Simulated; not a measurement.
# BeK4As2, PBEsol: a self-consistent calculation at fixed positions

Program: an electronic-structure code (development build), plane waves with its own PAW datasets. The cell matches entry 8104384 of the Crystallography Open Database, at 0.983 times its volume per atom.

## Input

Lengths are in Å, energies in eV and positions fractional. Keys for the starting density, mixing and convergence are left out.

```yaml
crystal:
  lattice:
    - [2.823821, 4.891001, 0.0]
    - [-2.823821, 4.891001, 0.0]
    - [0.0, -3.260664, 8.549953]
  atoms:
    - { symbol: Be, position: [0.0, 0.0, 0.0] }
    - { symbol: K, position: [0.37615, 0.37615, 0.12845] }
    - { symbol: K, position: [0.62385, 0.62385, 0.87155] }
    - { symbol: As, position: [0.07985, 0.07985, 0.23955] }
    - { symbol: As, position: [0.92015, 0.92015, 0.76045] }
    - { symbol: K, position: [0.20833, 0.20833, 0.62499] }
    - { symbol: K, position: [0.79167, 0.79167, 0.37501] }
kpoints:
  mp_grid: { grid: [4, 4, 2], shift: [0.5, 0.5, 0.5] }
magnetization:
  spin_polarized: false
scf:
  occupations: { method: fermi_dirac }
  lower_state_search: "off"
hamiltonian:
  pseudopotentials: { kind: paw }
  xc: pbesol
basis:
  ecutwfc: 420
```

## Result

- Free energy: -15783.2208 eV per cell, -2254.7458 eV per atom (its zero depends on the PAW datasets)
- Energy extrapolated to zero smearing: -15783.2205 eV per cell
- Valence electrons: 68
- k-points at the start of the run: 10
- Spin: not polarised

Electrons near each atom are the smooth valence density's integral over a sphere (radii in Å: Be 1.31, K 1.40, As 1.40). The spheres may overlap, only waves up to 11 Å⁻¹ are summed, and the values aren't ionic charges.

| Atom | Electrons |
|---|---|
| Be 1 | 2.13 |
| K 2 | 7.84 |
| K 3 | 7.84 |
| As 4 | 14.10 |
| As 5 | 14.10 |
| K 6 | 7.84 |
| K 7 | 7.84 |

Long-wave Fourier components of the smooth valence density, as its integral over the cell times exp(-iG·r), in electrons:

| h k l | d, Å | Re | Im |
|---|---|---|---|
| 0 0 1 | 8.550 | 3.38 | 0.00 |
| 0 1 0 | 4.804 | 17.6 | 0.00 |
| 1 0 0 | 4.804 | 17.6 | 0.00 |
| 1 1 -1 | 4.804 | 17.6 | 0.00 |
| 0 1 -1 | 4.570 | 3.36 | 0.00 |
| 1 0 -1 | 4.570 | 3.36 | 0.00 |
| 1 1 0 | 4.570 | 3.36 | 0.00 |
| 0 0 2 | 4.275 | -24.1 | 0.00 |
| 0 1 1 | 3.889 | -15.2 | 0.00 |
| 1 1 -2 | 3.889 | -15.2 | 0.00 |
| 1 0 1 | 3.889 | -15.2 | 0.00 |
| 1 1 1 | 3.540 | 2.29 | 0.00 |
| 0 1 -2 | 3.540 | 2.29 | 0.00 |
| 1 0 -2 | 3.540 | 2.29 | 0.00 |

This state isn't known to be the ground state.
